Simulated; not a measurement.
# As2Rh2La2, PBE: a self-consistent calculation at fixed positions

Program: an electronic-structure code (development build), plane waves with its own PAW datasets. The cell is strained, with displaced atoms. It was generated, and needn't be a real material.

## Input

Lengths are in Å, energies in eV and positions fractional. Keys for the starting density, mixing and convergence are left out.

```yaml
crystal:
  lattice:
    - [0.000902, 4.229047, -0.001414]
    - [4.226616, 0.000902, -0.010668]
    - [2.132805, 2.117499, -7.480179]
  atoms:
    - { symbol: As, position: [0.005818, 0.996916, 0.99811] }
    - { symbol: As, position: [0.75739, 0.25986, 0.500563] }
    - { symbol: Rh, position: [0.16755, 0.173452, 0.671378], spin: 1, spin_axis: [0.55794, 0.79845, -0.22622] }
    - { symbol: Rh, position: [0.90111, 0.3992, 0.17682], spin: 1, spin_axis: [0.55307, -0.50164, 0.66519] }
    - { symbol: La, position: [0.568622, 0.589016, 0.839503] }
    - { symbol: La, position: [0.33729, 0.83598, 0.336147] }
kpoints:
  mp_grid: { grid: [5, 5, 3], shift: [0.0, 0.0, 0.0] }
magnetization:
  noncollinear: true
  spin_orbit: false
scf:
  occupations: { method: fermi_dirac }
hamiltonian:
  pseudopotentials: { kind: paw }
  xc: pbe
basis:
  ecutwfc: 420
```

## Result

- Free energy: -35025.0999 eV per cell, -5837.5166 eV per atom (its zero depends on the PAW datasets)
- Energy extrapolated to zero smearing: -35025.0367 eV per cell
- Valence electrons: 86
- k-points at the start of the run: 38
- Spin: spinor wavefunctions, with every site's spin moment under 0.01 μB

Electrons near each atom are the smooth valence density's integral over a sphere (radii in Å: As 1.40, Rh 1.40, La 1.40). The spheres may overlap, only waves up to 11 Å⁻¹ are summed, and the values aren't ionic charges.

| Atom | Electrons |
|---|---|
| As 1 | 14.35 |
| As 2 | 14.38 |
| Rh 3 | 16.41 |
| Rh 4 | 16.41 |
| La 5 | 8.20 |
| La 6 | 8.20 |

Long-wave Fourier components of the smooth valence density, as its integral over the cell times exp(-iG·r), in electrons:

| h k l | d, Å | Re | Im |
|---|---|---|---|
| 0 0 1 | 7.474 | -0.32 | -0.13 |
| 0 1 1 | 4.072 | 5.75 | 21.2 |
| 1 0 1 | 4.070 | 22.0 | -5.14 |
| 1 0 0 | 4.069 | 20.9 | 5.03 |
| 0 1 0 | 4.062 | 4.63 | -22.6 |
| 0 0 2 | 3.737 | 3.37 | -10.4 |
| 0 1 2 | 3.231 | -6.34 | -1.72 |
| 1 0 2 | 3.225 | 3.93 | -5.02 |
| 1 0 -1 | 3.223 | 0.72 | 4.34 |
| 0 1 -1 | 3.215 | -2.72 | 3.98 |
| 1 1 1 | 2.990 | 0.15 | -1.00 |
| 1 -1 0 | 2.989 | -0.06 | 0.35 |
| 1 1 2 | 2.780 | 13.0 | 22.2 |
| 1 -1 -1 | 2.778 | 14.0 | -24.0 |

This state isn't known to be the ground state.
